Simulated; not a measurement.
# Sr4Li2F10, r2SCAN: a self-consistent calculation at fixed positions

Program: an electronic-structure code (development build), plane waves with its own PAW datasets. The cell is a known structure type with other elements put in, then strained and with its atoms displaced. It was generated, and needn't be a real material.

## Input

Lengths are in Å, energies in eV and positions fractional. Keys for the starting density, mixing and convergence are left out.

```yaml
crystal:
  lattice:
    - [6.552362, -0.009149, -0.019517]
    - [0.018744, 5.831333, 0.003924]
    - [-0.097291, -0.021872, 7.111062]
  atoms:
    - { symbol: Sr, position: [0.502933, 0.009357, 0.190045] }
    - { symbol: Sr, position: [0.002824, 0.492353, 0.474551] }
    - { symbol: Sr, position: [0.559619, 0.04045, 0.698878] }
    - { symbol: Sr, position: [0.904238, 0.539202, 0.91258] }
    - { symbol: Li, position: [0.327943, 0.572843, 0.90353] }
    - { symbol: Li, position: [0.126658, 0.060229, 0.811075] }
    - { symbol: F, position: [0.494186, 0.48879, 0.461733] }
    - { symbol: F, position: [0.004249, 0.97853, 0.172263] }
    - { symbol: F, position: [0.172523, 0.738624, 0.722968] }
    - { symbol: F, position: [0.887043, 0.25054, 0.684164] }
    - { symbol: F, position: [0.663827, 0.768319, 0.448563] }
    - { symbol: F, position: [0.326419, 0.230348, 0.47206] }
    - { symbol: F, position: [0.191757, 0.689301, 0.176794] }
    - { symbol: F, position: [0.833516, 0.268009, 0.171884] }
    - { symbol: F, position: [0.359986, 0.225201, 0.934215] }
    - { symbol: F, position: [0.637636, 0.756715, 0.951084] }
kpoints:
  mp_grid: { grid: [3, 3, 3], shift: [0.0, 0.5, 0.5] }
magnetization:
  spin_polarized: false
scf:
  occupations: { method: fermi_dirac }
  lower_state_search: "off"
hamiltonian:
  pseudopotentials: { kind: paw }
  xc: r2scan
basis:
  ecutwfc: 500
```

## Result

- Free energy: -22747.3567 eV per cell, -1421.7098 eV per atom (its zero depends on the PAW datasets)
- Energy extrapolated to zero smearing: -22747.3477 eV per cell
- Valence electrons: 116
- k-points at the start of the run: 14
- Spin: not polarised

Electrons near each atom are the smooth valence density's integral over a sphere (radii in Å: Sr 1.40, Li 1.40, F 0.96). The spheres may overlap, only waves up to 11 Å⁻¹ are summed, and the values aren't ionic charges.

| Atom | Electrons |
|---|---|
| Sr 1 | 7.96 |
| Sr 2 | 8.00 |
| Sr 3 | 8.03 |
| Sr 4 | 8.11 |
| Li 5 | 2.96 |
| Li 6 | 2.86 |
| F 7 | 6.69 |
| F 8 | 6.67 |
| F 9 | 6.74 |
| F 10 | 6.79 |
| F 11 | 6.71 |
| F 12 | 6.72 |
| F 13 | 6.69 |
| F 14 | 6.70 |
| F 15 | 6.75 |
| F 16 | 6.77 |

Long-wave Fourier components of the smooth valence density, as its integral over the cell times exp(-iG·r), in electrons:

| h k l | d, Å | Re | Im |
|---|---|---|---|
| 0 0 1 | 7.111 | 0.61 | 0.93 |
| 1 0 0 | 6.551 | -1.48 | 0.70 |
| 0 1 0 | 5.831 | -0.81 | -0.59 |
| 1 0 -1 | 4.859 | 4.72 | 0.52 |
| 1 0 1 | 4.779 | 6.02 | 0.24 |
| 0 1 -1 | 4.514 | 6.32 | 8.44 |
| 0 1 1 | 4.504 | 10.3 | 1.74 |
| 1 1 0 | 4.360 | -11.6 | 0.50 |
| 1 -1 0 | 4.352 | -11.7 | 0.82 |
| 1 1 -1 | 3.738 | 1.39 | 5.39 |
| 1 -1 -1 | 3.727 | -6.60 | 0.63 |
| 1 -1 1 | 3.697 | -3.09 | -8.35 |
| 1 1 1 | 3.696 | 3.47 | -8.18 |
| 0 0 2 | 3.555 | 3.36 | -2.30 |

This state isn't known to be the ground state.
